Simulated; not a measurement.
# KH4, PBE: a self-consistent calculation at fixed positions

Program: an electronic-structure code (development build), plane waves with its own PAW datasets. The system is an isolated atom, molecule or cluster in a periodic box.

## Input

Lengths are in Å, energies in eV and positions fractional. Keys for the starting density, mixing and convergence are left out.

```yaml
crystal:
  lattice:
    - [11.084672, 0.0, 0.0]
    - [0.0, 11.416627, 0.0]
    - [0.0, 0.0, 11.219834]
  atoms:
    - { symbol: K, position: [0.529932046, 0.50556954, 0.46360041] }
    - { symbol: H, position: [0.353195304, 0.470606437, 0.348940448] }
    - { symbol: H, position: [0.646804696, 0.342925632, 0.478556465] }
    - { symbol: H, position: [0.46125308, 0.567916332, 0.651059552] }
    - { symbol: H, position: [0.62840758, 0.657074368, 0.374517841] }
kpoints:
  mp_grid: { grid: [1, 1, 1], shift: [0.0, 0.0, 0.0] }
magnetization:
  spin_polarized: false
scf:
  occupations: { method: fermi_dirac }
  lower_state_search: "off"
hamiltonian:
  pseudopotentials: { kind: paw }
  xc: pbe
basis:
  ecutwfc: 420
```

## Result

- Free energy: -1592.0327 eV per cell, -318.4065 eV per atom (its zero depends on the PAW datasets)
- Energy extrapolated to zero smearing: -1591.8217 eV per cell
- Valence electrons: 13
- k-points at the start of the run: 1
- Spin: not polarised

Electrons near each atom are the smooth valence density's integral over a sphere (radii in Å: K 1.40, H 0.66). The spheres may overlap, only waves up to 11 Å⁻¹ are summed, and the values aren't ionic charges.

| Atom | Electrons |
|---|---|
| K 1 | 7.87 |
| H 2 | 0.48 |
| H 3 | 0.49 |
| H 4 | 0.48 |
| H 5 | 0.49 |

Long-wave Fourier components of the smooth valence density, as its integral over the cell times exp(-iG·r), in electrons:

| h k l | d, Å | Re | Im |
|---|---|---|---|
| 0 1 0 | 11.417 | -11.3 | 0.53 |
| 0 0 1 | 11.220 | -11.0 | -2.75 |
| 1 0 0 | 11.085 | -11.0 | 2.03 |
| 0 1 1 | 8.002 | 9.73 | 2.15 |
| 0 1 -1 | 8.002 | 9.61 | -2.45 |
| 1 1 0 | 7.953 | 9.85 | -1.92 |
| 1 -1 0 | 7.953 | 9.91 | -0.63 |
| 1 0 1 | 7.885 | 9.98 | -0.13 |
| 1 0 -1 | 7.885 | 8.98 | -4.14 |
| 1 1 1 | 6.488 | -8.92 | 0.62 |
| 1 1 -1 | 6.488 | -8.54 | 3.00 |
| 1 -1 1 | 6.488 | -8.62 | -1.12 |
| 1 -1 -1 | 6.488 | -8.19 | 3.44 |
| 0 2 0 | 5.708 | 7.94 | -0.88 |

This state isn't known to be the ground state.
